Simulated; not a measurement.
# Ag2La2Sb4, r2SCAN with spin-orbit coupling: a self-consistent calculation at fixed positions

Program: an electronic-structure code (development build), plane waves with its own PAW datasets. The cell is strained, with displaced atoms. It was generated, and needn't be a real material.

## Input

Lengths are in Å, energies in eV and positions fractional. Keys for the starting density, mixing and convergence are left out.

```yaml
crystal:
  lattice:
    - [4.469979, -0.01155, 0.069743]
    - [-0.01155, 4.323396, 0.057495]
    - [0.172589, 0.14228, 10.841587]
  atoms:
    - { symbol: Ag, position: [0.660825, 0.194777, 0.002941] }
    - { symbol: Ag, position: [0.293083, 0.733057, 0.027073] }
    - { symbol: La, position: [0.199265, 0.262815, 0.779392] }
    - { symbol: La, position: [0.690563, 0.728445, 0.235301] }
    - { symbol: Sb, position: [0.261931, 0.246936, 0.315017] }
    - { symbol: Sb, position: [0.772531, 0.631106, 0.661794] }
    - { symbol: Sb, position: [0.728715, 0.228345, 0.446671] }
    - { symbol: Sb, position: [0.215112, 0.729852, 0.523738] }
kpoints:
  mp_grid: { grid: [4, 4, 2], shift: [0.5, 0.5, 0.0] }
magnetization:
  noncollinear: true
  spin_orbit: true
scf:
  occupations: { method: fermi_dirac, width: 0.0693 }
hamiltonian:
  pseudopotentials: { kind: paw_fr }
  xc: r2scan
basis:
  ecutwfc: 500
```

## Result

- Free energy: -53644.7505 eV per cell, -6705.5938 eV per atom (its zero depends on the PAW datasets)
- Energy extrapolated to zero smearing: -53644.7109 eV per cell
- Valence electrons: 120
- k-points at the start of the run: 16
- Spin: spinor wavefunctions, with every site's spin moment under 0.01 μB

Electrons near each atom are the smooth valence density's integral over a sphere (radii in Å: Ag 1.40, La 1.40, Sb 1.40). The spheres may overlap, only waves up to 11 Å⁻¹ are summed, and the values aren't ionic charges.

| Atom | Electrons |
|---|---|
| Ag 1 | 18.08 |
| Ag 2 | 18.10 |
| La 3 | 8.23 |
| La 4 | 8.33 |
| Sb 5 | 13.45 |
| Sb 6 | 13.47 |
| Sb 7 | 13.40 |
| Sb 8 | 13.33 |

Long-wave Fourier components of the smooth valence density, as its integral over the cell times exp(-iG·r), in electrons:

| h k l | d, Å | Re | Im |
|---|---|---|---|
| 0 0 1 | 10.835 | -1.56 | -7.14 |
| 0 0 2 | 5.417 | 25.0 | -2.81 |
| 1 0 0 | 4.468 | -11.2 | -1.78 |
| 0 1 0 | 4.322 | -5.19 | -2.14 |
| 1 0 1 | 4.178 | -18.7 | 4.84 |
| 1 0 -1 | 4.085 | -8.03 | -11.0 |
| 0 1 1 | 4.052 | -0.85 | -7.07 |
| 0 1 -1 | 3.978 | 15.1 | 6.38 |
| 0 0 3 | 3.612 | 27.8 | -6.88 |
| 1 0 2 | 3.502 | -4.24 | -1.07 |
| 0 1 2 | 3.423 | 36.3 | 12.5 |
| 1 0 -2 | 3.395 | -14.8 | 0.73 |
| 0 1 -2 | 3.336 | -21.5 | -2.63 |
| 1 -1 0 | 3.116 | -20.2 | -4.19 |

This state isn't known to be the ground state.
